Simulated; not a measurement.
# Cr4Ce2, r2SCAN +U: a self-consistent calculation at fixed positions

Program: an electronic-structure code (development build), plane waves with its own PAW datasets. The cell is a known structure type with other elements put in, at an estimated volume. It was generated, and needn't be a real material.

## Input

Lengths are in Å, energies in eV and positions fractional. Keys for the starting density, mixing and convergence are left out.

```yaml
crystal:
  lattice:
    - [4.28514975, 0.0, 0.0]
    - [-4.28515074, 7.42209814, 0.0]
    - [0.0, 0.0, 4.06444688]
  atoms:
    - { symbol: Cr, position: [0.3333, 0.33335, 0.5], spin: 3.0 }
    - { symbol: Cr, position: [0.3333, 0.83335, 0.5], spin: 3.0 }
    - { symbol: Cr, position: [0.6666, 0.16665, 0.5], spin: 3.0 }
    - { symbol: Cr, position: [0.6666, 0.66665, 0.5], spin: 3.0 }
    - { symbol: Ce, position: [0.0, 0.0, 0.0], spin: 1.0 }
    - { symbol: Ce, position: [0.0, 0.5, 0.0], spin: 1.0 }
kpoints:
  mp_grid: { grid: [5, 3, 5], shift: [0.0, 0.0, 0.5] }
magnetization:
  spin_polarized: true
scf:
  occupations: { method: fermi_dirac, width: 0.0291 }
hamiltonian:
  pseudopotentials: { kind: paw }
  xc: r2scan
  hubbard:
    projectors: all-electron-ortho-atomic
    sites: [{ species: Ce, l: f, u_eff: 4.97 }]
basis:
  ecutwfc: 500
```

## Result

- Free energy: -26706.4817 eV per cell, -4451.0803 eV per atom (its zero depends on the PAW datasets)
- Energy extrapolated to zero smearing: -26706.4744 eV per cell
- Valence electrons: 80
- k-points at the start of the run: 38 (the crystal's symmetry wasn't imposed)
- Spin: collinear
- Total spin moment of the cell: about 2.6 μB

Electrons near each atom are the smooth valence density's integral over a sphere (radii in Å: Cr 1.40, Ce 1.40). The spheres may overlap, only waves up to 11 Å⁻¹ are summed, and the values aren't ionic charges. The spin moments are the program's own, from other spheres that don't overlap.

| Atom | Electrons | Spin moment, μB |
|---|---|---|
| Cr 1 | 13.36 | 3.25 |
| Cr 2 | 13.36 | 3.25 |
| Cr 3 | 13.37 | -3.16 |
| Cr 4 | 13.37 | -3.16 |
| Ce 5 | 9.37 | 1.06 |
| Ce 6 | 9.37 | 1.06 |

Long-wave Fourier components of the smooth valence density, as its integral over the cell times exp(-iG·r), in electrons:

| h k l | d, Å | Re | Im |
|---|---|---|---|
| 0 0 1 | 4.064 | -30.7 | 0.00 |
| 0 2 0 | 3.711 | -8.84 | 0.01 |
| 1 -2 0 | 3.711 | -8.83 | -0.04 |
| 1 0 0 | 3.711 | -8.85 | 0.01 |
| 0 2 1 | 2.740 | 25.4 | 0.01 |
| 0 2 -1 | 2.740 | 25.4 | 0.01 |
| 1 -2 1 | 2.740 | 25.4 | 0.02 |
| 1 -2 -1 | 2.740 | 25.4 | 0.02 |
| 1 0 1 | 2.740 | 25.4 | -0.01 |
| 1 0 -1 | 2.740 | 25.4 | -0.01 |
| 1 -4 0 | 2.143 | 32.3 | -0.01 |
| 1 2 0 | 2.143 | 32.3 | 0.01 |
| 2 -2 0 | 2.143 | 32.3 | 0.00 |
| 0 0 2 | 2.032 | 30.4 | 0.00 |

This state isn't known to be the ground state. An open f shell has many self-consistent states, and a run often ends in a higher one.
